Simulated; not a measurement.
# CONH5, a composed functional: a self-consistent calculation at fixed positions

Program: an electronic-structure code (development build), plane waves with its own PAW datasets. The system is an isolated atom, molecule or cluster in a periodic box.

## Input

Lengths are in Å, energies in eV and positions fractional. Keys for the starting density, mixing and convergence are left out.

```yaml
crystal:
  lattice:
    - [9.886937, 0.0, 0.0]
    - [0.0, 9.91831, 0.0]
    - [0.0, 0.0, 10.340591]
  atoms:
    - { symbol: C, position: [0.457791418, 0.537847932, 0.452420075] }
    - { symbol: O, position: [0.556225228, 0.434184055, 0.447874111] }
    - { symbol: "N", position: [0.571152843, 0.392966512, 0.579674619] }
    - { symbol: H, position: [0.496500837, 0.624560706, 0.513729994] }
    - { symbol: H, position: [0.376630631, 0.52300409, 0.502185556] }
    - { symbol: H, position: [0.449838935, 0.571886043, 0.360107413] }
    - { symbol: H, position: [0.494771276, 0.375439294, 0.627140021] }
    - { symbol: H, position: [0.623369369, 0.467014495, 0.639892587] }
kpoints:
  mp_grid: { grid: [1, 1, 1], shift: [0.0, 0.0, 0.0] }
magnetization:
  spin_polarized: false
scf:
  occupations: { method: gaussian, width: 0.0217 }
  lower_state_search: "off"
hamiltonian:
  pseudopotentials: { kind: paw }
  xc:
    exchange: { pbe: { weight: 1.0, kappa: 0.963, mu: 0.2645 } }
    correlation: pbe
basis:
  ecutwfc: 420
```

## Result

- Free energy: -1290.1961 eV per cell, -161.2745 eV per atom (its zero depends on the PAW datasets)
- Energy extrapolated to zero smearing: -1290.1961 eV per cell
- Valence electrons: 20
- k-points at the start of the run: 1
- Spin: not polarised

Electrons near each atom are the smooth valence density's integral over a sphere (radii in Å: C 1.06, O 0.95, N 1.02, H 0.66). The spheres may overlap, only waves up to 11 Å⁻¹ are summed, and the values aren't ionic charges.

| Atom | Electrons |
|---|---|
| C 1 | 4.97 |
| O 2 | 5.89 |
| N 3 | 5.49 |
| H 4 | 0.85 |
| H 5 | 1.07 |
| H 6 | 0.98 |
| H 7 | 1.18 |
| H 8 | 0.85 |

Long-wave Fourier components of the smooth valence density, as its integral over the cell times exp(-iG·r), in electrons:

| h k l | d, Å | Re | Im |
|---|---|---|---|
| 0 0 1 | 10.341 | -17.3 | -0.03 |
| 0 1 0 | 9.918 | -16.8 | -4.24 |
| 1 0 0 | 9.887 | -17.6 | 2.92 |
| 0 1 1 | 7.158 | 16.3 | 4.04 |
| 0 1 -1 | 7.158 | 12.8 | 3.04 |
| 1 0 1 | 7.146 | 14.0 | -2.15 |
| 1 0 -1 | 7.146 | 16.5 | -2.64 |
| 1 1 0 | 7.002 | 17.5 | 1.45 |
| 1 -1 0 | 7.002 | 12.1 | -5.83 |
| 1 1 1 | 5.798 | -15.7 | -1.59 |
| 1 1 -1 | 5.798 | -14.7 | -0.95 |
| 1 -1 1 | 5.798 | -8.03 | 3.87 |
| 1 -1 -1 | 5.798 | -13.0 | 5.77 |
| 0 0 2 | 5.170 | 10.8 | 0.59 |

This state isn't known to be the ground state.
